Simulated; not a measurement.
# YRh3B, PBE: a self-consistent calculation at fixed positions

Program: an electronic-structure code (development build), plane waves with its own PAW datasets. The cell matches entry 1511319 of the Crystallography Open Database, at 1.032 times its volume per atom.

## Input

Lengths are in Å, energies in eV and positions fractional. Keys for the starting density, mixing and convergence are left out.

```yaml
crystal:
  lattice:
    - [4.208676, 0.0, 0.0]
    - [0.0, 4.208676, 0.0]
    - [0.0, 0.0, 4.208676]
  atoms:
    - { symbol: "Y", position: [0.0, 0.0, 0.0] }
    - { symbol: Rh, position: [0.0, 0.5, 0.5] }
    - { symbol: Rh, position: [0.5, 0.0, 0.5] }
    - { symbol: Rh, position: [0.5, 0.5, 0.0] }
    - { symbol: B, position: [0.5, 0.5, 0.5] }
kpoints:
  mp_grid: { grid: [4, 4, 4], shift: [0.0, 0.0, 0.0] }
magnetization:
  spin_polarized: false
scf:
  occupations: { method: fermi_dirac }
  lower_state_search: "off"
hamiltonian:
  pseudopotentials: { kind: paw }
  xc: pbe
basis:
  ecutwfc: 420
```

## Result

- Free energy: -23217.2291 eV per cell, -4643.4458 eV per atom (its zero depends on the PAW datasets)
- Energy extrapolated to zero smearing: -23217.1885 eV per cell
- Valence electrons: 65
- k-points at the start of the run: 10
- Spin: not polarised

Electrons near each atom are the smooth valence density's integral over a sphere (radii in Å: Y 1.40, Rh 1.40, B 1.15). The spheres may overlap, only waves up to 11 Å⁻¹ are summed, and the values aren't ionic charges.

| Atom | Electrons |
|---|---|
| Y 1 | 8.97 |
| Rh 2 | 16.44 |
| Rh 3 | 16.44 |
| Rh 4 | 16.44 |
| B 5 | 3.38 |

Long-wave Fourier components of the smooth valence density, as its integral over the cell times exp(-iG·r), in electrons:

| h k l | d, Å | Re | Im |
|---|---|---|---|
| 0 0 1 | 4.209 | -8.05 | 0.00 |
| 0 1 0 | 4.209 | -8.05 | 0.00 |
| 1 0 0 | 4.209 | -8.05 | 0.00 |
| 0 1 1 | 2.976 | -4.14 | 0.00 |
| 0 1 -1 | 2.976 | -4.14 | 0.00 |
| 1 0 1 | 2.976 | -4.14 | 0.00 |
| 1 0 -1 | 2.976 | -4.14 | 0.00 |
| 1 1 0 | 2.976 | -4.14 | 0.00 |
| 1 -1 0 | 2.976 | -4.14 | 0.00 |
| 1 1 1 | 2.430 | 29.0 | 0.00 |
| 1 1 -1 | 2.430 | 29.0 | 0.00 |
| 1 -1 1 | 2.430 | 29.0 | 0.00 |
| 1 -1 -1 | 2.430 | 29.0 | 0.00 |
| 0 0 2 | 2.104 | 25.2 | 0.00 |

This state isn't known to be the ground state.
